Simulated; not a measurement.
# Ce2O2I2, r2SCAN +U: a self-consistent calculation at fixed positions

Program: an electronic-structure code (development build), plane waves with its own PAW datasets. The cell is a known structure type with other elements put in, then strained and with its atoms displaced. It was generated, and needn't be a real material.

## Input

Lengths are in Å, energies in eV and positions fractional. Keys for the starting density, mixing and convergence are left out.

```yaml
crystal:
  lattice:
    - [4.258205, 0.050112, -0.013085]
    - [0.050112, 4.1674, 0.004769]
    - [-0.028816, 0.010503, 9.343057]
  atoms:
    - { symbol: Ce, position: [0.029672, 0.53721, 0.132492] }
    - { symbol: Ce, position: [0.519061, 0.02109, 0.884698] }
    - { symbol: O, position: [0.025192, 0.00049, 0.993005] }
    - { symbol: O, position: [0.535511, 0.496683, 0.008533] }
    - { symbol: I, position: [0.970286, 0.485973, 0.665538] }
    - { symbol: I, position: [0.503393, 0.969845, 0.331268] }
kpoints:
  mp_grid: { grid: [4, 4, 2], shift: [0.0, 0.0, 0.0] }
magnetization:
  spin_polarized: false
scf:
  occupations: { method: fermi_dirac }
hamiltonian:
  pseudopotentials: { kind: paw }
  xc: r2scan
  hubbard:
    projectors: all-electron-ortho-atomic
    sites: [{ species: Ce, l: f, u_eff: 5.06 }]
total_charge: 1
basis:
  ecutwfc: 500
```

## Result

- Free energy: -29389.2736 eV per cell, -4898.2123 eV per atom (its zero depends on the PAW datasets)
- Energy extrapolated to zero smearing: -29389.1672 eV per cell
- Valence electrons: 69
- k-points at the start of the run: 20
- Spin: not polarised

Electrons near each atom are the smooth valence density's integral over a sphere (radii in Å: Ce 1.40, O 0.95, I 1.40). The spheres may overlap, only waves up to 11 Å⁻¹ are summed, and the values aren't ionic charges.

| Atom | Electrons |
|---|---|
| Ce 1 | 9.02 |
| Ce 2 | 9.04 |
| O 3 | 5.70 |
| O 4 | 5.69 |
| I 5 | 15.00 |
| I 6 | 15.03 |

Eigenvalues of the Hubbard occupation matrices (for one spin):

- Ce 1 4f: 0.01 0.01 0.01 0.02 0.02 0.02 0.34
- Ce 2 4f: 0.01 0.01 0.02 0.02 0.03 0.03 0.28

Long-wave Fourier components of the smooth valence density, as its integral over the cell times exp(-iG·r), in electrons:

| h k l | d, Å | Re | Im |
|---|---|---|---|
| 0 0 1 | 9.343 | 10.7 | -0.99 |
| 0 0 2 | 4.671 | -2.46 | -0.46 |
| 1 0 0 | 4.257 | -0.22 | 2.55 |
| 0 1 0 | 4.167 | -0.07 | 1.84 |
| 1 0 -1 | 3.883 | 2.48 | -14.1 |
| 1 0 1 | 3.865 | -3.56 | 11.8 |
| 0 1 1 | 3.809 | 5.36 | -12.2 |
| 0 1 -1 | 3.802 | -3.71 | 11.5 |
| 1 0 -2 | 3.156 | -0.72 | 25.9 |
| 1 0 2 | 3.137 | -0.28 | -27.0 |
| 0 0 3 | 3.114 | 23.5 | 1.57 |
| 0 1 2 | 3.113 | -0.03 | 27.0 |
| 0 1 -2 | 3.106 | 1.49 | -28.7 |
| 1 1 0 | 3.014 | -19.0 | -3.15 |

This state isn't known to be the ground state.
